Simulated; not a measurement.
# Rh2PbMn, PBE0: a self-consistent calculation at fixed positions

Program: an electronic-structure code (development build), plane waves with its own PAW datasets. The cell is strained, with displaced atoms. It was generated, and needn't be a real material.

## Input

Lengths are in Å, energies in eV and positions fractional. Keys for the starting density, mixing and convergence are left out.

```yaml
crystal:
  lattice:
    - [0.005187, 3.102987, 3.090926]
    - [3.021919, 0.025505, 3.070608]
    - [3.066564, 3.127314, -0.01914]
  atoms:
    - { symbol: Rh, position: [0.243589, 0.262623, 0.247], spin: 1.0 }
    - { symbol: Rh, position: [0.723706, 0.762944, 0.75014], spin: 1.0 }
    - { symbol: Pb, position: [0.529025, 0.470296, 0.484066] }
    - { symbol: Mn, position: [0.963356, 0.996949, 0.028716], spin: 4.5 }
kpoints:
  mp_grid: { grid: [3, 3, 3], shift: [0, 0, 0] }
magnetization:
  spin_polarized: true
scf:
  occupations: { method: fermi_dirac }
  lower_state_search: full
hamiltonian:
  pseudopotentials: { kind: paw }
  xc: pbe0
basis:
  ecutwfc: 420
```

## Result

The hybrid ran on the mesh above. Its free energy and density were then corrected to a 5×5×5 mesh, by adding the change that a PBE run showed between the two meshes.

- Free energy: -28614.6002 eV per cell, -7153.6500 eV per atom (its zero depends on the PAW datasets)
- Valence electrons: 63
- k-points at the start of the run: 14
- Spin: collinear
- Total spin moment of the cell: about 4.9 μB

Electrons near each atom are the smooth valence density's integral over a sphere (radii in Å: Rh 1.40, Pb 1.40, Mn 1.40). The spheres may overlap, only waves up to 11 Å⁻¹ are summed, and the values aren't ionic charges. The spin moments are the program's own, from other spheres that don't overlap.

| Atom | Electrons | Spin moment, μB |
|---|---|---|
| Rh 1 | 16.61 | 0.27 |
| Rh 2 | 16.62 | 0.26 |
| Pb 3 | 12.52 | -0.02 |
| Mn 4 | 14.46 | 4.12 |

Long-wave Fourier components of the smooth valence density, as its integral over the cell times exp(-iG·r), in electrons:

| h k l | d, Å | Re | Im |
|---|---|---|---|
| 0 0 1 | 3.588 | 2.68 | -2.93 |
| 1 1 1 | 3.558 | 3.88 | -0.09 |
| 1 0 0 | 3.550 | 0.92 | 4.02 |
| 0 1 0 | 3.519 | 2.80 | -1.39 |
| 1 0 1 | 3.102 | -3.71 | -2.60 |
| 1 1 0 | 3.090 | -4.12 | 2.16 |
| 0 1 1 | 3.041 | -4.14 | 2.04 |
| 2 1 1 | 2.190 | 27.8 | 4.07 |
| 1 1 2 | 2.189 | 28.2 | 0.70 |
| 0 1 -1 | 2.189 | 28.2 | 0.69 |
| 1 0 -1 | 2.182 | 27.3 | 3.32 |
| 1 -1 0 | 2.154 | 27.0 | 2.67 |
| 1 2 1 | 2.154 | 27.6 | 1.36 |
| 1 0 2 | 1.877 | 3.71 | -0.91 |

This state isn't known to be the ground state.
